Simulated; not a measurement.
# Ge2O10Li2Ta2, PBE: a self-consistent calculation at fixed positions

Program: an electronic-structure code (development build), plane waves with its own PAW datasets. The cell is a slab in vacuum. It was generated, and needn't be a real material.

## Input

Lengths are in Å, energies in eV and positions fractional. Keys for the starting density, mixing and convergence are left out.

```yaml
crystal:
  lattice:
    - [5.546752, 0.0, 0.0]
    - [2.666507, 7.130787, 0.0]
    - [0.0, 0.0, 14.387773]
  atoms:
    - { symbol: Ge, position: [0.01354, 0.407218, 0.171648] }
    - { symbol: Ge, position: [0.740324, 0.9662, 0.248986] }
    - { symbol: O, position: [0.258621, 0.49082, 0.154856] }
    - { symbol: O, position: [0.100964, 0.227404, 0.085384] }
    - { symbol: O, position: [0.516035, 0.875896, 0.26316] }
    - { symbol: O, position: [0.631472, 0.156424, 0.333866] }
    - { symbol: O, position: [0.006426, 0.304601, 0.277514] }
    - { symbol: O, position: [0.702353, 0.572931, 0.147691] }
    - { symbol: O, position: [0.75343, 0.056016, 0.140213] }
    - { symbol: O, position: [0.040945, 0.80377, 0.270884] }
    - { symbol: O, position: [0.266966, 0.835842, 0.0964] }
    - { symbol: O, position: [0.502665, 0.536998, 0.322779] }
    - { symbol: Li, position: [0.534069, 0.773401, 0.016138] }
    - { symbol: Li, position: [0.425559, 0.301287, 0.053622] }
    - { symbol: Ta, position: [0.992401, 0.028456, 0.037705] }
    - { symbol: Ta, position: [0.379351, 0.681335, 0.206281] }
kpoints:
  mp_grid: { grid: [4, 3, 1], shift: [0.5, 0.5, 0.0] }
magnetization:
  spin_polarized: false
scf:
  occupations: { method: fermi_dirac }
  lower_state_search: "off"
hamiltonian:
  pseudopotentials: { kind: paw }
  xc: pbe
basis:
  ecutwfc: 420
```

## Result

- Free energy: -34532.2558 eV per cell, -2158.2660 eV per atom (its zero depends on the PAW datasets)
- Energy extrapolated to zero smearing: -34532.0585 eV per cell
- Valence electrons: 120
- k-points at the start of the run: 6
- Spin: not polarised

Electrons near each atom are the smooth valence density's integral over a sphere (radii in Å: Ge 1.40, O 0.95, Li 1.40, Ta 1.40). The spheres may overlap, only waves up to 11 Å⁻¹ are summed, and the values aren't ionic charges.

| Atom | Electrons |
|---|---|
| Ge 1 | 15.08 |
| Ge 2 | 15.42 |
| O 3 | 5.88 |
| O 4 | 5.77 |
| O 5 | 5.84 |
| O 6 | 5.37 |
| O 7 | 5.51 |
| O 8 | 5.84 |
| O 9 | 5.78 |
| O 10 | 5.77 |
| O 11 | 5.84 |
| O 12 | 5.39 |
| Li 13 | 2.94 |
| Li 14 | 2.71 |
| Ta 15 | 11.43 |
| Ta 16 | 12.00 |

Long-wave Fourier components of the smooth valence density, as its integral over the cell times exp(-iG·r), in electrons:

| h k l | d, Å | Re | Im |
|---|---|---|---|
| 0 0 1 | 14.388 | 39.8 | -90.8 |
| 0 0 2 | 7.194 | -38.1 | -36.5 |
| 0 1 0 | 7.131 | 7.62 | 3.82 |
| 0 1 1 | 6.389 | 11.0 | -1.20 |
| 0 1 -1 | 6.389 | -1.38 | -1.26 |
| 1 0 0 | 5.195 | 7.62 | 3.54 |
| 1 1 0 | 5.143 | 10.2 | -2.00 |
| 0 1 2 | 5.064 | 7.56 | -4.29 |
| 0 1 -2 | 5.064 | 7.14 | -17.7 |
| 1 0 1 | 4.887 | 19.7 | -9.44 |
| 1 0 -1 | 4.887 | 8.29 | -5.94 |
| 1 1 1 | 4.843 | 7.06 | -12.6 |
| 1 1 -1 | 4.843 | 2.76 | -6.88 |
| 0 0 3 | 4.796 | -8.17 | 9.75 |

This state isn't known to be the ground state.
